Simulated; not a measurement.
# Ag2TmIn, a composed functional +U: a self-consistent calculation at fixed positions

Program: an electronic-structure code (development build), plane waves with its own PAW datasets. The cell is a known structure type with other elements put in, at an estimated volume. It was generated, and needn't be a real material.

## Input

Lengths are in Å, energies in eV and positions fractional. Keys for the starting density, mixing and convergence are left out.

```yaml
crystal:
  lattice:
    - [0.0, 3.409756, 3.409756]
    - [3.409756, 0.0, 3.409756]
    - [3.409756, 3.409756, 0.0]
  atoms:
    - { symbol: Ag, position: [0.25, 0.25, 0.25] }
    - { symbol: Ag, position: [0.75, 0.75, 0.75] }
    - { symbol: Tm, position: [0.0, 0.0, 0.0] }
    - { symbol: In, position: [0.5, 0.5, 0.5] }
kpoints:
  mp_grid: { grid: [5, 5, 5], shift: [0.0, 0.0, 0.0] }
magnetization:
  spin_polarized: false
scf:
  occupations: { method: fermi_dirac, width: 0.0207 }
hamiltonian:
  pseudopotentials: { kind: paw }
  xc: { exchange: r2scan, correlation: pbesol }
  hubbard:
    projectors: all-electron-ortho-atomic
    sites: [{ species: In, l: d, u_eff: 7.47 }]
basis:
  ecutwfc: 500
```

## Result

- Free energy: -33779.9683 eV per cell, -8444.9921 eV per atom (its zero depends on the PAW datasets)
- Energy extrapolated to zero smearing: -33779.9477 eV per cell
- Valence electrons: 74
- k-points at the start of the run: 63 (the crystal's symmetry wasn't imposed)
- Spin: not polarised

Electrons near each atom are the smooth valence density's integral over a sphere (radii in Å: Ag 1.40, Tm 1.40, In 1.40). The spheres may overlap, only waves up to 11 Å⁻¹ are summed, and the values aren't ionic charges.

| Atom | Electrons |
|---|---|
| Ag 1 | 18.16 |
| Ag 2 | 18.16 |
| Tm 3 | 20.97 |
| In 4 | 11.53 |

Eigenvalues of the Hubbard occupation matrices (for one spin):

- In 4 4d: 1.00 1.00 1.00 1.00 1.00

Long-wave Fourier components of the smooth valence density, as the integral over the cell of the density times exp(-iG·r), in electrons:

| h k l | d, Å | Re | Im |
|---|---|---|---|
| 0 0 1 | 3.937 | 8.73 | 0.00 |
| 0 1 0 | 3.937 | 8.73 | 0.00 |
| 1 0 0 | 3.937 | 8.73 | 0.00 |
| 1 1 1 | 3.937 | 8.73 | 0.00 |
| 0 1 1 | 3.410 | -2.25 | 0.00 |
| 1 0 1 | 3.410 | -2.25 | 0.00 |
| 1 1 0 | 3.410 | -2.25 | 0.00 |
| 0 1 -1 | 2.411 | 40.6 | 0.00 |
| 1 0 -1 | 2.411 | 40.6 | 0.00 |
| 1 1 2 | 2.411 | 40.6 | 0.00 |
| 1 -1 0 | 2.411 | 40.6 | 0.00 |
| 1 2 1 | 2.411 | 40.6 | 0.00 |
| 2 1 1 | 2.411 | 40.6 | 0.00 |
| 0 1 2 | 2.056 | 7.07 | 0.00 |

This state isn't known to be the ground state. Spin polarisation was switched off, and a magnetic state may lie much lower.
